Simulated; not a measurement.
# Sn2H2Ca2, PBEsol with spin-orbit coupling: a self-consistent calculation at fixed positions

Program: an electronic-structure code (development build), plane waves with its own PAW datasets. The cell is a known structure type with other elements put in, then strained and with its atoms displaced. It was generated, and needn't be a real material.

## Input

Lengths are in Å, energies in eV and positions fractional. Keys for the starting density, mixing and convergence are left out.

```yaml
crystal:
  lattice:
    - [4.323377, 0.002351, -0.001031]
    - [0.002351, 4.319444, 0.000525]
    - [-0.001724, 0.000879, 7.229525]
  atoms:
    - { symbol: Sn, position: [0.291701, 0.280063, 0.719552] }
    - { symbol: Sn, position: [0.716429, 0.749852, 0.244312] }
    - { symbol: H, position: [0.735863, 0.229102, 0.50756] }
    - { symbol: H, position: [0.268901, 0.731113, 0.510593] }
    - { symbol: Ca, position: [0.250659, 0.250516, 0.189337] }
    - { symbol: Ca, position: [0.752467, 0.751456, 0.832558] }
kpoints:
  mp_grid: { grid: [4, 4, 3], shift: [0.5, 0.0, 0.0] }
magnetization:
  noncollinear: true
  spin_orbit: true
scf:
  occupations: { method: cold, width: 0.1765 }
hamiltonian:
  pseudopotentials: { kind: paw_fr }
  xc: pbesol
basis:
  ecutwfc: 420
```

## Result

- Free energy: -15521.4958 eV per cell, -2586.9160 eV per atom (its zero depends on the PAW datasets)
- Energy extrapolated to zero smearing: -15521.4915 eV per cell
- Valence electrons: 50
- k-points at the start of the run: 24
- Spin: spinor wavefunctions, with every site's spin moment under 0.01 μB

Electrons near each atom are the smooth valence density's integral over a sphere (radii in Å: Sn 1.40, H 0.66, Ca 1.40). The spheres may overlap, only waves up to 11 Å⁻¹ are summed, and the values aren't ionic charges.

| Atom | Electrons |
|---|---|
| Sn 1 | 12.20 |
| Sn 2 | 12.27 |
| H 3 | 0.48 |
| H 4 | 0.48 |
| Ca 5 | 8.47 |
| Ca 6 | 8.47 |

Long-wave Fourier components of the smooth valence density, as its integral over the cell times exp(-iG·r), in electrons:

| h k l | d, Å | Re | Im |
|---|---|---|---|
| 0 0 1 | 7.229 | 3.81 | -0.69 |
| 1 0 0 | 4.323 | -5.02 | 0.15 |
| 0 1 0 | 4.319 | -1.93 | 0.21 |
| 1 0 -1 | 3.711 | -6.21 | 3.23 |
| 1 0 1 | 3.710 | 7.31 | 2.57 |
| 0 1 1 | 3.708 | 7.44 | 1.25 |
| 0 1 -1 | 3.708 | -6.76 | 4.63 |
| 0 0 2 | 3.615 | -24.6 | -3.30 |
| 1 1 0 | 3.057 | -25.4 | 2.21 |
| 1 -1 0 | 3.054 | 26.2 | 1.27 |
| 1 1 -1 | 2.816 | 0.21 | -1.84 |
| 1 1 1 | 2.816 | -9.72 | 0.36 |
| 1 -1 -1 | 2.814 | 2.46 | 0.33 |
| 1 -1 1 | 2.813 | 6.77 | -0.37 |

This state isn't known to be the ground state.
